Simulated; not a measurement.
# C2O4, Hartree-Fock: a self-consistent calculation at fixed positions

Program: an electronic-structure code (development build), plane waves with its own PAW datasets. The cell is a known structure type with other elements put in, at an estimated volume. It was generated, and needn't be a real material.

## Input

Lengths are in Å, energies in eV and positions fractional. Keys for the starting density, mixing and convergence are left out.

```yaml
crystal:
  lattice:
    - [3.814703, 0.0, 0.0]
    - [0.0, 3.814703, 0.0]
    - [0.0, 0.0, 2.477476]
  atoms:
    - { symbol: C, position: [0.0, 0.0, 0.0] }
    - { symbol: C, position: [0.5, 0.5, 0.5] }
    - { symbol: O, position: [0.30604, 0.30604, 0.0] }
    - { symbol: O, position: [0.19396, 0.80604, 0.5] }
    - { symbol: O, position: [0.69396, 0.69396, 0.0] }
    - { symbol: O, position: [0.80604, 0.19396, 0.5] }
kpoints:
  mp_grid: { grid: [3, 3, 5], shift: [0, 0, 0] }
magnetization:
  spin_polarized: false
scf:
  occupations: { method: fermi_dirac }
hamiltonian:
  pseudopotentials: { kind: paw }
  xc: hf
basis:
  ecutwfc: 420
```

## Result

The hybrid ran on the mesh above. Its free energy and density were then corrected to a 5×5×7 mesh, by adding the change that a PBE run showed between the two meshes.

- Free energy: -2708.7432 eV per cell, -451.4572 eV per atom (its zero depends on the PAW datasets)
- Valence electrons: 32
- k-points at the start of the run: 9
- Spin: not polarised

Electrons near each atom are the smooth valence density's integral over a sphere (radii in Å: C 1.06, O 0.95). The spheres may overlap, only waves up to 11 Å⁻¹ are summed, and the values aren't ionic charges.

| Atom | Electrons |
|---|---|
| C 1 | 4.00 |
| C 2 | 4.00 |
| O 3 | 5.95 |
| O 4 | 5.95 |
| O 5 | 5.95 |
| O 6 | 5.95 |

Long-wave Fourier components of the smooth valence density, as its integral over the cell times exp(-iG·r), in electrons:

| h k l | d, Å | Re | Im |
|---|---|---|---|
| 1 1 0 | 2.697 | 4.94 | 0.00 |
| 1 -1 0 | 2.697 | 4.94 | 0.00 |
| 0 1 1 | 2.078 | -2.46 | 0.00 |
| 0 1 -1 | 2.078 | -2.46 | 0.00 |
| 1 0 1 | 2.078 | -2.46 | 0.00 |
| 1 0 -1 | 2.078 | -2.46 | 0.00 |
| 0 2 0 | 1.907 | -6.92 | 0.00 |
| 2 0 0 | 1.907 | -6.92 | 0.00 |
| 1 1 1 | 1.825 | -9.50 | 0.00 |
| 1 1 -1 | 1.825 | -9.50 | 0.00 |
| 1 -1 1 | 1.825 | 9.50 | 0.00 |
| 1 -1 -1 | 1.825 | 9.50 | 0.00 |
| 1 2 0 | 1.706 | 5.88 | 0.00 |
| 1 -2 0 | 1.706 | -5.88 | 0.00 |

This state isn't known to be the ground state.
